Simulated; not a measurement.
# As2Pt2La2, a composed functional: a self-consistent calculation at fixed positions

Program: an electronic-structure code (development build), plane waves with its own PAW datasets. The cell is a known structure type with other elements put in, at an estimated volume, with no exact symmetry. It was generated, and needn't be a real material.

## Input

Lengths are in Å, energies in eV and positions fractional. Keys for the starting density, mixing and convergence are left out.

```yaml
crystal:
  lattice:
    - [0.01153579, 4.20254999, -0.08801341]
    - [4.20607288, 0.01153579, -0.11567957]
    - [2.31532648, 2.26417141, -7.30560273]
  atoms:
    - { symbol: As, position: [0.011969, 0.990736, 0.005098] }
    - { symbol: As, position: [0.793106, 0.248561, 0.504434] }
    - { symbol: Pt, position: [0.150108, 0.183939, 0.674997] }
    - { symbol: Pt, position: [0.94274, 0.43248, 0.153954] }
    - { symbol: La, position: [0.575862, 0.570078, 0.833152] }
    - { symbol: La, position: [0.300603, 0.840088, 0.344843] }
kpoints:
  mp_grid: { grid: [5, 5, 3], shift: [0.5, 0.0, 0.0] }
magnetization:
  spin_polarized: false
scf:
  occupations: { method: gaussian, width: 0.0105 }
  lower_state_search: "off"
hamiltonian:
  pseudopotentials: { kind: paw }
  xc: { exchange: rpw86, correlation: lyp }
basis:
  ecutwfc: 420
```

## Result

- Free energy: -47558.7249 eV per cell, -7926.4541 eV per atom (its zero depends on the PAW datasets)
- Energy extrapolated to zero smearing: -47558.7249 eV per cell
- Valence electrons: 88
- k-points at the start of the run: 38
- Spin: not polarised

Electrons near each atom are the smooth valence density's integral over a sphere (radii in Å: As 1.40, Pt 1.40, La 1.40). The spheres may overlap, only waves up to 11 Å⁻¹ are summed, and the values aren't ionic charges.

| Atom | Electrons |
|---|---|
| As 1 | 14.78 |
| As 2 | 14.66 |
| Pt 3 | 17.37 |
| Pt 4 | 17.35 |
| La 5 | 8.31 |
| La 6 | 8.29 |

Long-wave Fourier components of the smooth valence density, as the integral over the cell of the density times exp(-iG·r), in electrons:

| h k l | d, Å | Re | Im |
|---|---|---|---|
| 0 0 1 | 7.191 | 1.30 | 1.40 |
| 0 1 1 | 4.095 | 6.53 | 20.7 |
| 1 0 1 | 4.078 | 16.8 | -6.86 |
| 1 0 0 | 3.986 | 28.2 | 1.44 |
| 0 1 0 | 3.973 | 2.88 | -21.4 |
| 0 0 2 | 3.595 | 6.03 | -13.9 |
| 0 1 2 | 3.251 | -6.08 | -0.24 |
| 1 0 2 | 3.228 | 6.94 | -7.25 |
| 1 0 -1 | 3.094 | 3.31 | 4.03 |
| 0 1 -1 | 3.075 | -7.82 | 4.90 |
| 1 1 1 | 2.975 | 0.53 | 3.89 |
| 1 -1 0 | 2.965 | 0.19 | 3.33 |
| 1 1 2 | 2.820 | 13.7 | 21.4 |
| 1 -1 -1 | 2.750 | 14.1 | -26.1 |

This state isn't known to be the ground state.
